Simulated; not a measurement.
# Ir3, PBE: a self-consistent calculation at fixed positions

Program: an electronic-structure code (development build), plane waves with its own PAW datasets. The cell is a crystal's, with a point defect. It was generated, and needn't be a real material.

## Input

Lengths are in Å, energies in eV and positions fractional. Keys for the starting density, mixing and convergence are left out.

```yaml
crystal:
  lattice:
    - [3.790442, -0.058808, 0.056742]
    - [-0.058808, 3.938059, 0.104985]
    - [0.056742, 0.104985, 3.919385]
  atoms:
    - { symbol: Ir, position: [0.02679, 0.536763, 0.559519] }
    - { symbol: Ir, position: [0.523228, 0.099324, 0.483236] }
    - { symbol: Ir, position: [0.413332, 0.517566, 0.950435] }
kpoints:
  mp_grid: { grid: [5, 5, 5], shift: [0.0, 0.0, 0.0] }
magnetization:
  spin_polarized: false
scf:
  occupations: { method: gaussian, width: 0.033 }
  lower_state_search: "off"
hamiltonian:
  pseudopotentials: { kind: paw }
  xc: pbe
basis:
  ecutwfc: 420
```

## Result

- Free energy: -35802.0539 eV per cell, -11934.0180 eV per atom (its zero depends on the PAW datasets)
- Energy extrapolated to zero smearing: -35802.0521 eV per cell
- Valence electrons: 51
- k-points at the start of the run: 63
- Spin: not polarised

Electrons near each atom are the smooth valence density's integral over a sphere (radii in Å: Ir 1.40). The spheres may overlap, only waves up to 11 Å⁻¹ are summed, and the values aren't ionic charges.

| Atom | Electrons |
|---|---|
| Ir 1 | 16.27 |
| Ir 2 | 15.89 |
| Ir 3 | 16.24 |

Long-wave Fourier components of the smooth valence density, as its integral over the cell times exp(-iG·r), in electrons:

| h k l | d, Å | Re | Im |
|---|---|---|---|
| 0 1 0 | 3.932 | -14.0 | -3.08 |
| 0 0 1 | 3.914 | -11.8 | 6.94 |
| 1 0 0 | 3.788 | -10.2 | -6.47 |
| 0 1 1 | 2.852 | -9.58 | -2.57 |
| 1 -1 0 | 2.772 | -9.90 | 0.81 |
| 1 0 1 | 2.764 | -4.59 | -2.55 |
| 0 1 -1 | 2.702 | -5.80 | 10.8 |
| 1 1 0 | 2.686 | -6.34 | 13.3 |
| 1 0 -1 | 2.681 | -8.53 | -5.91 |
| 1 -1 -1 | 2.279 | 19.6 | 7.92 |
| 1 1 1 | 2.278 | 15.7 | -4.49 |
| 1 -1 1 | 2.246 | 16.2 | 7.34 |
| 1 1 -1 | 2.156 | 16.9 | -4.24 |
| 0 2 0 | 1.966 | 11.9 | -8.84 |

This state isn't known to be the ground state.
